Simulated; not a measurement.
# N2Ga2Rb2, HSE06: a self-consistent calculation at fixed positions

Program: an electronic-structure code (development build), plane waves with its own PAW datasets. The cell is a known structure type with other elements put in, then strained and with its atoms displaced. It was generated, and needn't be a real material.

## Input

Lengths are in Å, energies in eV and positions fractional. Keys for the starting density, mixing and convergence are left out.

```yaml
crystal:
  lattice:
    - [5.45062, -0.024449, 0.048597]
    - [-0.020915, 4.62514, -0.017396]
    - [0.058986, -0.024682, 6.606813]
  atoms:
    - { symbol: "N", position: [0.25262, 0.00956, 0.30672] }
    - { symbol: "N", position: [0.763972, 0.945428, 0.700188] }
    - { symbol: Ga, position: [0.029146, 0.015978, 0.003567] }
    - { symbol: Ga, position: [0.461789, 0.999192, 0.009318] }
    - { symbol: Rb, position: [0.257435, 0.530995, 0.701169] }
    - { symbol: Rb, position: [0.771284, 0.495478, 0.291659] }
kpoints:
  mp_grid: { grid: [2, 3, 2], shift: [0, 0, 0] }
magnetization:
  spin_polarized: false
scf:
  occupations: { method: fermi_dirac }
hamiltonian:
  pseudopotentials: { kind: paw }
  xc: hse06
basis:
  ecutwfc: 420
```

## Result

The hybrid ran on the mesh above. Its free energy and density were then corrected to a 4×4×3 mesh, by adding the change that a PBE run showed between the two meshes.

- Free energy: -14866.6357 eV per cell, -2477.7726 eV per atom (its zero depends on the PAW datasets)
- Valence electrons: 54
- k-points at the start of the run: 8
- Spin: not polarised

Electrons near each atom are the smooth valence density's integral over a sphere (radii in Å: N 1.02, Ga 1.40, Rb 1.40). The spheres may overlap, only waves up to 11 Å⁻¹ are summed, and the values aren't ionic charges.

| Atom | Electrons |
|---|---|
| N 1 | 4.38 |
| N 2 | 4.27 |
| Ga 3 | 11.82 |
| Ga 4 | 11.84 |
| Rb 5 | 7.48 |
| Rb 6 | 7.47 |

Long-wave Fourier components of the smooth valence density, as its integral over the cell times exp(-iG·r), in electrons:

| h k l | d, Å | Re | Im |
|---|---|---|---|
| 0 0 1 | 6.606 | 16.3 | -0.89 |
| 1 0 0 | 5.450 | 1.05 | -4.94 |
| 0 1 0 | 4.625 | 18.1 | 1.18 |
| 1 0 1 | 4.241 | 2.79 | -4.21 |
| 1 0 -1 | 4.168 | -2.83 | -3.73 |
| 0 1 -1 | 3.802 | 23.3 | -0.73 |
| 0 1 1 | 3.776 | 17.9 | -2.34 |
| 1 -1 0 | 3.542 | 0.44 | -3.57 |
| 1 1 0 | 3.511 | -0.69 | -5.46 |
| 0 0 2 | 3.303 | 5.03 | -1.60 |
| 1 -1 1 | 3.144 | -14.5 | -1.28 |
| 1 1 1 | 3.108 | -14.7 | -3.66 |
| 1 -1 -1 | 3.099 | 14.6 | -4.47 |
| 1 1 -1 | 3.093 | 14.7 | -5.96 |

This state isn't known to be the ground state.
